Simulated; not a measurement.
# Sn2Y2Au2, PBE: a self-consistent calculation at fixed positions

Program: an electronic-structure code (development build), plane waves with its own PAW datasets. The cell matches entry 1510305 of the Crystallography Open Database, at 1.024 times its volume per atom.

## Input

Lengths are in Å, energies in eV and positions fractional. Keys for the starting density, mixing and convergence are left out.

```yaml
crystal:
  lattice:
    - [2.335748, 4.045633, 0.0]
    - [-2.335748, 4.045633, 0.0]
    - [0.0, 0.0, 7.429849]
  atoms:
    - { symbol: Sn, position: [0.6667, 0.6666, 0.47249] }
    - { symbol: Sn, position: [0.3334, 0.3333, 0.97249] }
    - { symbol: "Y", position: [0.0, 0.0, 0.2498] }
    - { symbol: "Y", position: [0.0, 0.0, 0.7498] }
    - { symbol: Au, position: [0.6667, 0.6666, 0.07] }
    - { symbol: Au, position: [0.3334, 0.3333, 0.57] }
kpoints:
  mp_grid: { grid: [5, 5, 3], shift: [0.0, 0.0, 0.5] }
magnetization:
  spin_polarized: false
scf:
  occupations: { method: fermi_dirac }
  lower_state_search: "off"
hamiltonian:
  pseudopotentials: { kind: paw }
  xc: pbe
basis:
  ecutwfc: 420
```

## Result

- Free energy: -46049.4811 eV per cell, -7674.9135 eV per atom (its zero depends on the PAW datasets)
- Energy extrapolated to zero smearing: -46049.4656 eV per cell
- Valence electrons: 88
- k-points at the start of the run: 24
- Spin: not polarised

Electrons near each atom are the smooth valence density's integral over a sphere (radii in Å: Sn 1.40, Y 1.40, Au 1.40). The spheres may overlap, only waves up to 11 Å⁻¹ are summed, and the values aren't ionic charges.

| Atom | Electrons |
|---|---|
| Sn 1 | 12.38 |
| Sn 2 | 12.38 |
| Y 3 | 8.86 |
| Y 4 | 8.86 |
| Au 5 | 17.95 |
| Au 6 | 17.95 |

Long-wave Fourier components of the smooth valence density, as its integral over the cell times exp(-iG·r), in electrons:

| h k l | d, Å | Re | Im |
|---|---|---|---|
| 0 1 0 | 4.046 | -10.7 | -0.01 |
| 1 0 0 | 4.046 | -10.7 | 0.01 |
| 1 1 0 | 4.046 | -10.6 | 0.00 |
| 0 0 2 | 3.715 | 22.6 | -14.7 |
| 0 1 1 | 3.553 | 12.6 | 5.03 |
| 0 1 -1 | 3.553 | -12.7 | 5.02 |
| 1 0 1 | 3.553 | 12.7 | 5.02 |
| 1 0 -1 | 3.553 | -12.6 | 5.03 |
| 1 1 1 | 3.553 | -12.7 | -5.03 |
| 1 1 -1 | 3.553 | 12.7 | -5.03 |
| 0 1 2 | 2.736 | -23.1 | 5.62 |
| 0 1 -2 | 2.736 | -23.1 | -5.63 |
| 1 0 2 | 2.736 | -23.1 | 5.63 |
| 1 0 -2 | 2.736 | -23.1 | -5.62 |

This state isn't known to be the ground state.
